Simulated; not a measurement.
# Eu2Si2H8, a composed functional: a self-consistent calculation at fixed positions

Program: an electronic-structure code (development build), plane waves with its own PAW datasets. The cell is a slab in vacuum. It was generated, and needn't be a real material.

## Input

Lengths are in Å, energies in eV and positions fractional. Keys for the starting density, mixing and convergence are left out.

```yaml
crystal:
  lattice:
    - [8.292635, 0.0, 0.0]
    - [-0.048929, 5.103038, 0.0]
    - [0.0, 0.0, 12.064575]
  atoms:
    - { symbol: Eu, position: [0.99025, 0.497325, 0.125311] }
    - { symbol: Eu, position: [0.489177, 0.998177, 0.25768] }
    - { symbol: Si, position: [0.576768, 0.497103, 0.126135] }
    - { symbol: Si, position: [0.05778, 0.997322, 0.256694] }
    - { symbol: H, position: [0.413717, 0.484248, 0.129787] }
    - { symbol: H, position: [0.903334, 0.98338, 0.262571] }
    - { symbol: H, position: [0.618444, 0.296586, 0.075938] }
    - { symbol: H, position: [0.129426, 0.982857, 0.153161] }
    - { symbol: H, position: [0.625283, 0.686935, 0.077873] }
    - { symbol: H, position: [0.124387, 0.197795, 0.301415] }
    - { symbol: H, position: [0.625, 0.500157, 0.229861] }
    - { symbol: H, position: [0.110139, 0.793523, 0.305533] }
kpoints:
  mp_grid: { grid: [2, 4, 1], shift: [0.0, 0.5, 0.0] }
magnetization:
  spin_polarized: false
scf:
  occupations: { method: cold, width: 0.1779 }
  lower_state_search: "off"
hamiltonian:
  pseudopotentials: { kind: paw }
  xc:
    exchange: { pbe: { weight: 1.0, kappa: 1.294, mu: 0.166 } }
    correlation: pbesol
basis:
  ecutwfc: 420
```

## Result

- Free energy: -18804.6890 eV per cell, -1567.0574 eV per atom (its zero depends on the PAW datasets)
- Energy extrapolated to zero smearing: -18804.4789 eV per cell
- Valence electrons: 50
- k-points at the start of the run: 4
- Spin: not polarised

Electrons near each atom are the smooth valence density's integral over a sphere (radii in Å: Eu 1.40, Si 1.40, H 0.66). The spheres may overlap, only waves up to 11 Å⁻¹ are summed, and the values aren't ionic charges.

| Atom | Electrons |
|---|---|
| Eu 1 | 14.76 |
| Eu 2 | 14.74 |
| Si 3 | 5.08 |
| Si 4 | 4.95 |
| H 5 | 0.80 |
| H 6 | 0.85 |
| H 7 | 0.89 |
| H 8 | 0.77 |
| H 9 | 0.91 |
| H 10 | 0.85 |
| H 11 | 0.82 |
| H 12 | 0.86 |

Long-wave Fourier components of the smooth valence density, as its integral over the cell times exp(-iG·r), in electrons:

| h k l | d, Å | Re | Im |
|---|---|---|---|
| 0 0 1 | 12.065 | 15.4 | -40.1 |
| 1 0 0 | 8.292 | 0.16 | 0.32 |
| 1 0 1 | 6.834 | 6.38 | 5.26 |
| 1 0 -1 | 6.834 | 7.90 | 0.03 |
| 0 0 2 | 6.032 | -19.8 | -17.8 |
| 0 1 0 | 5.103 | -0.10 | 0.02 |
| 1 0 2 | 4.878 | 11.6 | -7.14 |
| 1 0 -2 | 4.878 | 5.80 | 12.2 |
| 0 1 1 | 4.700 | -12.2 | -4.89 |
| 0 1 -1 | 4.700 | -12.4 | 4.40 |
| 1 -1 0 | 4.365 | -17.4 | -4.46 |
| 1 1 0 | 4.327 | -17.4 | -4.32 |
| 2 0 0 | 4.146 | 27.5 | -3.34 |
| 1 -1 1 | 4.104 | -9.21 | 13.0 |

This state isn't known to be the ground state.
